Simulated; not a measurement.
# Se4CaY3F4, a composed functional: a self-consistent calculation at fixed positions

Program: an electronic-structure code (development build), plane waves with its own PAW datasets. The cell is a crystal's, with a point defect. It was generated, and needn't be a real material.

## Input

Lengths are in Å, energies in eV and positions fractional. Keys for the starting density, mixing and convergence are left out.

```yaml
crystal:
  lattice:
    - [10.051915, -0.111139, -0.160072]
    - [-0.070796, 6.579613, -0.031391]
    - [-0.065889, -0.020284, 4.056631]
  atoms:
    - { symbol: Se, position: [0.423933, 0.242044, 0.279268] }
    - { symbol: Se, position: [0.573767, 0.747941, 0.731977] }
    - { symbol: Se, position: [0.927657, 0.256695, 0.225622] }
    - { symbol: Se, position: [0.046338, 0.716601, 0.721124] }
    - { symbol: Ca, position: [0.17781, 0.01965, 0.251742] }
    - { symbol: "Y", position: [0.830597, 0.982632, 0.715312] }
    - { symbol: "Y", position: [0.666488, 0.518179, 0.261866] }
    - { symbol: "Y", position: [0.342608, 0.562766, 0.74065] }
    - { symbol: F, position: [0.476689, 0.11735, 0.75028] }
    - { symbol: F, position: [0.512585, 0.919377, 0.231001] }
    - { symbol: F, position: [0.986952, 0.406651, 0.793457] }
    - { symbol: F, position: [0.028422, 0.575625, 0.247008] }
kpoints:
  mp_grid: { grid: [2, 3, 5], shift: [0.5, 0.0, 0.5] }
magnetization:
  spin_polarized: false
scf:
  occupations: { method: fermi_dirac }
  lower_state_search: "off"
hamiltonian:
  pseudopotentials: { kind: paw }
  xc: { exchange: { slater: 0.14, rpbe: 0.86 }, correlation: vwn5 }
basis:
  ecutwfc: 420
```

## Result

- Free energy: -38715.1358 eV per cell, -3226.2613 eV per atom (its zero depends on the PAW datasets)
- Energy extrapolated to zero smearing: -38715.0471 eV per cell
- Valence electrons: 135
- k-points at the start of the run: 15
- Spin: not polarised

Electrons near each atom are the smooth valence density's integral over a sphere (radii in Å: Se 1.40, Ca 1.40, Y 1.40, F 0.96). The spheres may overlap, only waves up to 11 Å⁻¹ are summed, and the values aren't ionic charges.

| Atom | Electrons |
|---|---|
| Se 1 | 15.00 |
| Se 2 | 15.26 |
| Se 3 | 15.10 |
| Se 4 | 15.04 |
| Ca 5 | 8.40 |
| Y 6 | 8.84 |
| Y 7 | 8.88 |
| Y 8 | 8.86 |
| F 9 | 6.69 |
| F 10 | 6.69 |
| F 11 | 6.73 |
| F 12 | 6.70 |

Long-wave Fourier components of the smooth valence density, as its integral over the cell times exp(-iG·r), in electrons:

| h k l | d, Å | Re | Im |
|---|---|---|---|
| 1 0 0 | 10.046 | -0.56 | 1.80 |
| 0 1 0 | 6.578 | -3.64 | 2.21 |
| 1 -1 0 | 5.560 | -6.85 | 1.36 |
| 1 1 0 | 5.449 | -12.0 | -1.29 |
| 2 0 0 | 5.023 | 45.6 | 4.37 |
| 0 0 1 | 4.055 | -4.10 | -0.33 |
| 2 -1 0 | 4.035 | -42.7 | 3.94 |
| 2 1 0 | 3.950 | 33.3 | 3.68 |
| 1 0 -1 | 3.803 | 6.43 | 0.64 |
| 1 0 1 | 3.719 | 0.63 | 0.99 |
| 0 1 -1 | 3.468 | 36.3 | -1.09 |
| 0 1 1 | 3.436 | -38.2 | -6.69 |
| 3 0 0 | 3.349 | 5.56 | -0.12 |
| 1 1 -1 | 3.294 | 18.8 | -6.70 |

This state isn't known to be the ground state.
